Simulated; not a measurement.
# Cu2N2, PBE +U: a self-consistent calculation at fixed positions

Program: an electronic-structure code (development build), plane waves with its own PAW datasets. The cell is a known structure type with other elements put in, at an estimated volume. It was generated, and needn't be a real material.

## Input

Lengths are in Å, energies in eV and positions fractional. Keys for the starting density, mixing and convergence are left out.

```yaml
crystal:
  lattice:
    - [2.01468692, 2.01468692, 0.0]
    - [-2.01468692, 2.01468692, 0.0]
    - [0.0, 0.0, 4.02937383]
  atoms:
    - { symbol: Cu, position: [0.0, 0.0, 0.0], spin: 2.0 }
    - { symbol: Cu, position: [0.5, 0.5, 0.5], spin: -2.0 }
    - { symbol: "N", position: [0.0, 0.0, 0.5] }
    - { symbol: "N", position: [0.5, 0.5, 0.0] }
kpoints:
  mp_grid: { grid: [6, 6, 5], shift: [0.0, 0.0, 0.5] }
magnetization:
  spin_polarized: true
scf:
  occupations: { method: fermi_dirac, width: 0.0407 }
hamiltonian:
  pseudopotentials: { kind: paw }
  xc: pbe
  hubbard:
    projectors: all-electron-ortho-atomic
    sites: [{ species: Cu, l: d, u_eff: 4.59 }]
basis:
  ecutwfc: 420
```

## Result

- Free energy: -14011.3821 eV per cell, -3502.8455 eV per atom (its zero depends on the PAW datasets)
- Energy extrapolated to zero smearing: -14011.3730 eV per cell
- Valence electrons: 48
- k-points at the start of the run: 30
- Spin: collinear, with every site's spin moment under 0.01 μB

Electrons near each atom are the smooth valence density's integral over a sphere (radii in Å: Cu 1.40, N 1.02). The spheres may overlap, only waves up to 11 Å⁻¹ are summed, and the values aren't ionic charges.

| Atom | Electrons |
|---|---|
| Cu 1 | 19.42 |
| Cu 2 | 19.42 |
| N 3 | 4.83 |
| N 4 | 4.83 |

Long-wave Fourier components of the smooth valence density, as its integral over the cell times exp(-iG·r), in electrons:

| h k l | d, Å | Re | Im |
|---|---|---|---|
| 0 1 1 | 2.326 | 20.2 | 0.00 |
| 0 1 -1 | 2.326 | 20.2 | 0.00 |
| 1 0 1 | 2.326 | 20.2 | 0.00 |
| 1 0 -1 | 2.326 | 20.2 | 0.00 |
| 1 1 0 | 2.015 | 27.0 | 0.00 |
| 1 -1 0 | 2.015 | 27.0 | 0.00 |
| 0 0 2 | 2.015 | 27.0 | 0.00 |
| 0 2 0 | 1.425 | 17.9 | 0.00 |
| 2 0 0 | 1.425 | 17.9 | 0.00 |
| 1 1 2 | 1.425 | 17.9 | 0.00 |
| 1 1 -2 | 1.425 | 17.9 | 0.00 |
| 1 -1 2 | 1.425 | 17.9 | 0.00 |
| 1 -1 -2 | 1.425 | 17.9 | 0.00 |
| 1 2 1 | 1.215 | 11.8 | 0.00 |

This state isn't known to be the ground state.
